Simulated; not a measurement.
# W2Se2, r2SCAN +U: a self-consistent calculation at fixed positions

Program: an electronic-structure code (development build), plane waves with its own PAW datasets. The cell is a known structure type with other elements put in, at an estimated volume. It was generated, and needn't be a real material.

## Input

Lengths are in Å, energies in eV and positions fractional. Keys for the starting density, mixing and convergence are left out.

```yaml
crystal:
  lattice:
    - [2.11238688, 3.65875622, 0.0]
    - [-2.11238688, 3.65875622, 0.0]
    - [0.0, 0.0, 6.85123636]
  atoms:
    - { symbol: W, position: [0.33333, 0.33334, 0.0] }
    - { symbol: W, position: [0.66666, 0.66667, 0.5] }
    - { symbol: Se, position: [0.33333, 0.33334, 0.385] }
    - { symbol: Se, position: [0.66666, 0.66667, 0.885] }
kpoints:
  mp_grid: { grid: [5, 5, 3], shift: [0.0, 0.0, 0.5] }
magnetization:
  spin_polarized: false
scf:
  occupations: { method: fermi_dirac }
  lower_state_search: "off"
hamiltonian:
  pseudopotentials: { kind: paw }
  xc: r2scan
  hubbard:
    projectors: all-electron-ortho-atomic
    sites: [{ species: W, l: d, u_eff: 1.21 }]
basis:
  ecutwfc: 500
```

## Result

- Free energy: -31742.8824 eV per cell, -7935.7206 eV per atom (its zero depends on the PAW datasets)
- Energy extrapolated to zero smearing: -31742.7899 eV per cell
- Valence electrons: 60
- k-points at the start of the run: 10
- Spin: not polarised

Electrons near each atom are the smooth valence density's integral over a sphere (radii in Å: W 1.40, Se 1.40). The spheres may overlap, only waves up to 11 Å⁻¹ are summed, and the values aren't ionic charges.

| Atom | Electrons |
|---|---|
| W 1 | 12.27 |
| W 2 | 12.27 |
| Se 3 | 15.28 |
| Se 4 | 15.28 |

Eigenvalues of the Hubbard occupation matrices (for one spin):

- W 1 5d: 0.33 0.37 0.37 0.75 0.75
- W 2 5d: 0.33 0.37 0.37 0.75 0.75

Long-wave Fourier components of the smooth valence density, as its integral over the cell times exp(-iG·r), in electrons:

| h k l | d, Å | Re | Im |
|---|---|---|---|
| 0 1 0 | 3.659 | -21.0 | 0.00 |
| 1 0 0 | 3.659 | -21.0 | 0.00 |
| 1 1 0 | 3.659 | -21.0 | 0.00 |
| 0 0 2 | 3.426 | 19.6 | 23.4 |
| 1 0 1 | 3.227 | -13.0 | 1.06 |
| 1 0 -1 | 3.227 | 13.0 | 1.06 |
| 0 1 1 | 3.227 | -13.0 | 1.06 |
| 0 1 -1 | 3.227 | 13.0 | 1.06 |
| 1 1 1 | 3.227 | 13.0 | -1.06 |
| 1 1 -1 | 3.227 | -13.0 | -1.06 |
| 0 1 2 | 2.501 | -7.12 | -9.31 |
| 0 1 -2 | 2.501 | -7.12 | 9.31 |
| 1 0 2 | 2.501 | -7.12 | -9.31 |
| 1 0 -2 | 2.501 | -7.12 | 9.31 |

This state isn't known to be the ground state.
